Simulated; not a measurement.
# Cr6TlP6, r2SCAN: a self-consistent calculation at fixed positions

Program: an electronic-structure code (development build), plane waves with its own PAW datasets. The cell is a crystal's, with a point defect. It was generated, and needn't be a real material.

## Input

Lengths are in Å, energies in eV and positions fractional. Keys for the starting density, mixing and convergence are left out.

```yaml
crystal:
  lattice:
    - [8.425863, 0.009314, 0.021134]
    - [-4.204866, 7.318641, 0.000252]
    - [0.010273, 0.006073, 4.114233]
  atoms:
    - { symbol: Cr, position: [0.172353, 0.159581, 0.264305] }
    - { symbol: Cr, position: [0.064629, 0.183826, 0.817115] }
    - { symbol: Cr, position: [0.867292, 0.078619, 0.242166] }
    - { symbol: Cr, position: [0.785451, 0.839537, 0.730421] }
    - { symbol: Cr, position: [0.94258, 0.818418, 0.280892] }
    - { symbol: Cr, position: [0.141692, 0.931585, 0.745262] }
    - { symbol: Tl, position: [0.751454, 0.394731, 0.302456] }
    - { symbol: P, position: [0.103006, 0.419675, 0.234541] }
    - { symbol: P, position: [0.728973, 0.088999, 0.735381] }
    - { symbol: P, position: [0.647751, 0.728953, 0.217793] }
    - { symbol: P, position: [0.961094, 0.638769, 0.689872] }
    - { symbol: P, position: [0.306007, 0.946186, 0.199622] }
    - { symbol: P, position: [0.355879, 0.301571, 0.65716] }
kpoints:
  mp_grid: { grid: [3, 3, 5], shift: [0.5, 0.5, 0.0] }
magnetization:
  spin_polarized: false
scf:
  occupations: { method: cold, width: 0.07 }
  lower_state_search: "off"
hamiltonian:
  pseudopotentials: { kind: paw }
  xc: r2scan
basis:
  ecutwfc: 500
```

## Result

- Free energy: -36304.5414 eV per cell, -2792.6570 eV per atom (its zero depends on the PAW datasets)
- Energy extrapolated to zero smearing: -36304.5415 eV per cell
- Valence electrons: 127
- k-points at the start of the run: 23
- Spin: not polarised

Electrons near each atom are the smooth valence density's integral over a sphere (radii in Å: Cr 1.40, Tl 1.40, P 1.39). The spheres may overlap, only waves up to 11 Å⁻¹ are summed, and the values aren't ionic charges.

| Atom | Electrons |
|---|---|
| Cr 1 | 14.23 |
| Cr 2 | 14.16 |
| Cr 3 | 13.90 |
| Cr 4 | 13.81 |
| Cr 5 | 13.98 |
| Cr 6 | 13.87 |
| Tl 7 | 11.30 |
| P 8 | 4.26 |
| P 9 | 4.57 |
| P 10 | 4.70 |
| P 11 | 4.71 |
| P 12 | 4.34 |
| P 13 | 4.59 |

Long-wave Fourier components of the smooth valence density, as its integral over the cell times exp(-iG·r), in electrons:

| h k l | d, Å | Re | Im |
|---|---|---|---|
| 0 1 0 | 7.323 | 37.9 | -7.26 |
| 1 0 0 | 7.310 | 50.1 | 10.3 |
| 1 -1 0 | 7.297 | 41.7 | -5.21 |
| 1 1 0 | 4.228 | 5.96 | -8.09 |
| 1 -2 0 | 4.220 | 6.68 | 3.45 |
| 2 -1 0 | 4.213 | 9.71 | -5.37 |
| 0 0 1 | 4.114 | -3.80 | -9.75 |
| 0 2 0 | 3.662 | -8.74 | 7.21 |
| 2 0 0 | 3.655 | -14.3 | -4.75 |
| 2 -2 0 | 3.648 | -1.68 | 13.4 |
| 1 0 1 | 3.594 | 9.63 | -7.73 |
| 0 1 1 | 3.591 | -7.01 | 2.54 |
| 1 -1 1 | 3.588 | -1.02 | 11.4 |
| 0 1 -1 | 3.582 | 13.3 | -9.63 |

This state isn't known to be the ground state.
